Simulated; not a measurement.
# TlBiS2, r2SCAN: a self-consistent calculation at fixed positions

Program: an electronic-structure code (development build), plane waves with its own PAW datasets. The cell is a known structure type with other elements put in, then strained and with its atoms displaced. It was generated, and needn't be a real material.

## Input

Lengths are in Å, energies in eV and positions fractional. Keys for the starting density, mixing and convergence are left out.

```yaml
crystal:
  lattice:
    - [2.154525, 3.602683, 0.005377]
    - [-2.070447, 3.55414, 0.056789]
    - [-0.119357, -2.321849, 7.311826]
  atoms:
    - { symbol: Tl, position: [0.460123, 0.526375, 0.478763] }
    - { symbol: Bi, position: [0.975743, 0.045064, 0.997215] }
    - { symbol: S, position: [0.300758, 0.238216, 0.776306] }
    - { symbol: S, position: [0.643704, 0.783607, 0.196742] }
kpoints:
  mp_grid: { grid: [5, 5, 3], shift: [0.5, 0.0, 0.5] }
magnetization:
  spin_polarized: false
scf:
  occupations: { method: methfessel_paxton, width: 0.0758 }
  lower_state_search: "off"
hamiltonian:
  pseudopotentials: { kind: paw }
  xc: r2scan
basis:
  ecutwfc: 500
```

## Result

- Free energy: -25682.8594 eV per cell, -6420.7149 eV per atom (its zero depends on the PAW datasets)
- Energy extrapolated to zero smearing: -25682.8594 eV per cell
- Valence electrons: 40
- k-points at the start of the run: 38
- Spin: not polarised

Electrons near each atom are the smooth valence density's integral over a sphere (radii in Å: Tl 1.40, Bi 1.40, S 1.32). The spheres may overlap, only waves up to 11 Å⁻¹ are summed, and the values aren't ionic charges.

| Atom | Electrons |
|---|---|
| Tl 1 | 11.16 |
| Bi 2 | 12.60 |
| S 3 | 5.23 |
| S 4 | 5.29 |

Long-wave Fourier components of the smooth valence density, as the integral over the cell of the density times exp(-iG·r), in electrons:

| h k l | d, Å | Re | Im |
|---|---|---|---|
| 0 0 1 | 7.330 | 4.35 | -1.04 |
| 0 0 2 | 3.665 | 11.3 | 1.48 |
| 1 0 0 | 3.617 | -2.08 | -1.20 |
| 0 1 0 | 3.570 | 1.75 | -1.26 |
| 1 1 -1 | 3.521 | 1.60 | -0.93 |
| 1 0 -1 | 3.499 | 10.4 | 1.56 |
| 1 1 0 | 3.420 | 10.6 | -1.12 |
| 0 1 -1 | 3.391 | 10.0 | -4.00 |
| 0 1 1 | 3.054 | 20.2 | -2.22 |
| 1 0 1 | 3.038 | 18.2 | 5.02 |
| 1 1 -2 | 2.974 | 19.6 | -2.82 |
| 1 0 -2 | 2.838 | 0.75 | 0.98 |
| 1 1 1 | 2.800 | -1.61 | -2.73 |
| 0 1 -2 | 2.745 | -1.53 | 1.02 |

This state isn't known to be the ground state.
